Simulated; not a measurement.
# F2Ba2S2Pd, PBEsol with spin-orbit coupling: a self-consistent calculation at fixed positions

Program: an electronic-structure code (development build), plane waves with its own PAW datasets. The cell is a known structure type with other elements put in, at an estimated volume. It was generated, and needn't be a real material.

## Input

Lengths are in Å, energies in eV and positions fractional. Keys for the starting density, mixing and convergence are left out.

```yaml
crystal:
  lattice:
    - [0.0, 4.46193073, 0.0]
    - [4.46193073, 0.0, 0.0]
    - [2.23096587, 2.23096587, -7.56942814]
  atoms:
    - { symbol: F, position: [0.75, 0.25, 0.5] }
    - { symbol: F, position: [0.25, 0.75, 0.5] }
    - { symbol: Ba, position: [0.3652, 0.3652, 0.2696] }
    - { symbol: Ba, position: [0.6348, 0.6348, 0.7304] }
    - { symbol: S, position: [0.5, 0.0, 0.0] }
    - { symbol: S, position: [0.0, 0.5, 0.0] }
    - { symbol: Pd, position: [0.0, 0.0, 0.0], spin: 1, spin_axis: [0.27205, 0.27205, -0.92303] }
kpoints:
  mp_grid: { grid: [4, 4, 3], shift: [0.0, 0.0, 0.5] }
magnetization:
  noncollinear: true
  spin_orbit: true
scf:
  occupations: { method: fermi_dirac }
hamiltonian:
  pseudopotentials: { kind: paw_fr }
  xc: pbesol
basis:
  ecutwfc: 420
```

## Result

- Free energy: -22023.4309 eV per cell, -3146.2044 eV per atom (its zero depends on the PAW datasets)
- Energy extrapolated to zero smearing: -22023.3728 eV per cell
- Valence electrons: 64
- k-points at the start of the run: 17
- Spin: spinor wavefunctions, with every site's spin moment under 0.01 μB

Electrons near each atom are the smooth valence density's integral over a sphere (radii in Å: F 0.96, Ba 1.40, S 1.32, Pd 1.40). The spheres may overlap, only waves up to 11 Å⁻¹ are summed, and the values aren't ionic charges.

| Atom | Electrons |
|---|---|
| F 1 | 6.65 |
| F 2 | 6.65 |
| Ba 3 | 7.38 |
| Ba 4 | 7.38 |
| S 5 | 5.69 |
| S 6 | 5.69 |
| Pd 7 | 17.79 |

Long-wave Fourier components of the smooth valence density, as its integral over the cell times exp(-iG·r), in electrons:

| h k l | d, Å | Re | Im |
|---|---|---|---|
| 0 0 1 | 7.569 | 11.6 | 0.00 |
| 0 1 1 | 4.280 | 6.74 | 0.00 |
| 1 0 1 | 4.280 | 6.74 | 0.00 |
| 0 1 0 | 4.280 | 6.74 | 0.00 |
| 1 0 0 | 4.280 | 6.74 | 0.00 |
| 0 0 2 | 3.785 | 23.6 | 0.00 |
| 0 1 2 | 3.343 | 19.3 | 0.00 |
| 1 0 2 | 3.343 | 19.3 | 0.00 |
| 0 1 -1 | 3.343 | 19.3 | 0.00 |
| 1 0 -1 | 3.343 | 19.3 | 0.00 |
| 1 -1 0 | 3.155 | 2.40 | 0.00 |
| 1 1 1 | 3.155 | 2.40 | 0.00 |
| 1 1 2 | 2.912 | 16.4 | 0.00 |
| 1 -1 1 | 2.912 | 16.4 | 0.00 |

This state isn't known to be the ground state.
